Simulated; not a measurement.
# CdTlSe2, a composed functional: a self-consistent calculation at fixed positions

Program: an electronic-structure code (development build), plane waves with its own PAW datasets. The cell is a known structure type with other elements put in, at an estimated volume, with no exact symmetry. It was generated, and needn't be a real material.

## Input

Lengths are in Å, energies in eV and positions fractional. Keys for the starting density, mixing and convergence are left out.

```yaml
crystal:
  lattice:
    - [1.86848379, 3.23350284, 0.00993388]
    - [-1.88917649, 3.24544961, 0.0080842]
    - [0.00345604, 0.01943452, 7.04149228]
  atoms:
    - { symbol: Cd, position: [0.068657, 0.991756, 0.003568] }
    - { symbol: Tl, position: [0.046985, 0.963444, 0.49791] }
    - { symbol: Se, position: [0.355852, 0.340688, 0.256649] }
    - { symbol: Se, position: [0.669416, 0.678895, 0.763557] }
kpoints:
  mp_grid: { grid: [6, 6, 3], shift: [0.5, 0.5, 0.5] }
magnetization:
  spin_polarized: false
scf:
  occupations: { method: fermi_dirac }
  lower_state_search: "off"
hamiltonian:
  pseudopotentials: { kind: paw }
  xc: { exchange: { b88: 0.19, pbe: 0.81 }, correlation: pbe }
basis:
  ecutwfc: 420
```

## Result

- Free energy: -30653.0515 eV per cell, -7663.2629 eV per atom (its zero depends on the PAW datasets)
- Energy extrapolated to zero smearing: -30653.0310 eV per cell
- Valence electrons: 65
- k-points at the start of the run: 54
- Spin: not polarised

Electrons near each atom are the smooth valence density's integral over a sphere (radii in Å: Cd 1.40, Tl 1.40, Se 1.40). The spheres may overlap, only waves up to 11 Å⁻¹ are summed, and the values aren't ionic charges.

| Atom | Electrons |
|---|---|
| Cd 1 | 18.74 |
| Tl 2 | 11.38 |
| Se 3 | 15.12 |
| Se 4 | 15.09 |

Long-wave Fourier components of the smooth valence density, as its integral over the cell times exp(-iG·r), in electrons:

| h k l | d, Å | Re | Im |
|---|---|---|---|
| 0 0 1 | 7.041 | 7.65 | -0.58 |
| 0 0 2 | 3.521 | -1.03 | 2.59 |
| 0 1 0 | 3.260 | 10.3 | 3.11 |
| 1 0 0 | 3.241 | 7.37 | -7.06 |
| 1 1 0 | 3.239 | 10.2 | -4.25 |
| 0 1 1 | 2.960 | -12.2 | 1.16 |
| 0 1 -1 | 2.956 | 25.2 | -0.43 |
| 1 1 1 | 2.949 | 24.0 | -8.68 |
| 1 0 1 | 2.949 | -12.6 | -1.37 |
| 1 0 -1 | 2.940 | 23.4 | -3.50 |
| 1 1 -1 | 2.937 | -13.6 | -2.62 |
| 0 1 2 | 2.394 | 24.4 | -0.13 |
| 1 1 2 | 2.390 | 24.2 | -7.26 |
| 0 1 -2 | 2.390 | 25.8 | 2.77 |

This state isn't known to be the ground state.
